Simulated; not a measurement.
# La4F4O4, a composed functional: a self-consistent calculation at fixed positions

Program: an electronic-structure code (development build), plane waves with its own PAW datasets. The cell is a slab in vacuum. It was generated, and needn't be a real material.

## Input

Lengths are in Å, energies in eV and positions fractional. Keys for the starting density, mixing and convergence are left out.

```yaml
crystal:
  lattice:
    - [7.239479, 0.0, 0.0]
    - [-1.185871, 3.946453, 0.0]
    - [0.0, 0.0, 19.66226]
  atoms:
    - { symbol: La, position: [0.669875, 0.548342, 0.142057] }
    - { symbol: La, position: [0.55217, 0.992713, 0.311917] }
    - { symbol: La, position: [0.242073, 0.90286, 0.036486] }
    - { symbol: La, position: [0.150267, 0.310386, 0.226077] }
    - { symbol: F, position: [0.038392, 0.760771, 0.144715] }
    - { symbol: F, position: [0.927358, 0.15998, 0.327721] }
    - { symbol: F, position: [0.891004, 0.689959, 0.019558] }
    - { symbol: F, position: [0.758387, 0.114293, 0.204772] }
    - { symbol: O, position: [0.294134, 0.351824, 0.099475] }
    - { symbol: O, position: [0.155365, 0.836951, 0.288667] }
    - { symbol: O, position: [0.610037, 0.028678, 0.057718] }
    - { symbol: O, position: [0.478368, 0.448359, 0.248501] }
kpoints:
  mp_grid: { grid: [3, 5, 1], shift: [0.0, 0.5, 0.0] }
magnetization:
  spin_polarized: false
scf:
  occupations: { method: cold, width: 0.1402 }
  lower_state_search: "off"
hamiltonian:
  pseudopotentials: { kind: paw }
  xc: { exchange: r2scan, correlation: pbesol }
basis:
  ecutwfc: 500
```

## Result

- Free energy: -30642.5497 eV per cell, -2553.5458 eV per atom (its zero depends on the PAW datasets)
- Energy extrapolated to zero smearing: -30642.5630 eV per cell
- Valence electrons: 96
- k-points at the start of the run: 8
- Spin: not polarised

Electrons near each atom are the smooth valence density's integral over a sphere (radii in Å: La 1.40, F 0.96, O 0.95). The spheres may overlap, only waves up to 11 Å⁻¹ are summed, and the values aren't ionic charges.

| Atom | Electrons |
|---|---|
| La 1 | 8.04 |
| La 2 | 8.06 |
| La 3 | 8.18 |
| La 4 | 8.17 |
| F 5 | 6.75 |
| F 6 | 6.70 |
| F 7 | 6.70 |
| F 8 | 6.77 |
| O 9 | 5.69 |
| O 10 | 5.60 |
| O 11 | 5.52 |
| O 12 | 5.72 |

Long-wave Fourier components of the smooth valence density, as the integral over the cell of the density times exp(-iG·r), in electrons:

| h k l | d, Å | Re | Im |
|---|---|---|---|
| 0 0 1 | 19.662 | 33.8 | -67.8 |
| 0 0 2 | 9.831 | -19.0 | -23.3 |
| 1 0 0 | 6.933 | 3.37 | -0.17 |
| 0 0 3 | 6.554 | 9.87 | 1.07 |
| 1 0 1 | 6.539 | 1.58 | -2.46 |
| 1 0 -1 | 6.539 | 1.19 | -0.09 |
| 1 0 2 | 5.666 | 0.33 | 0.35 |
| 1 0 -2 | 5.666 | 1.29 | -1.25 |
| 0 0 4 | 4.916 | 9.27 | -19.8 |
| 1 0 3 | 4.763 | 1.80 | -1.77 |
| 1 0 -3 | 4.763 | 0.03 | -3.37 |
| 1 0 4 | 4.010 | -6.78 | -0.10 |
| 1 0 -4 | 4.010 | 5.67 | -8.60 |
| 1 -1 0 | 3.954 | -0.27 | -4.27 |

This state isn't known to be the ground state.
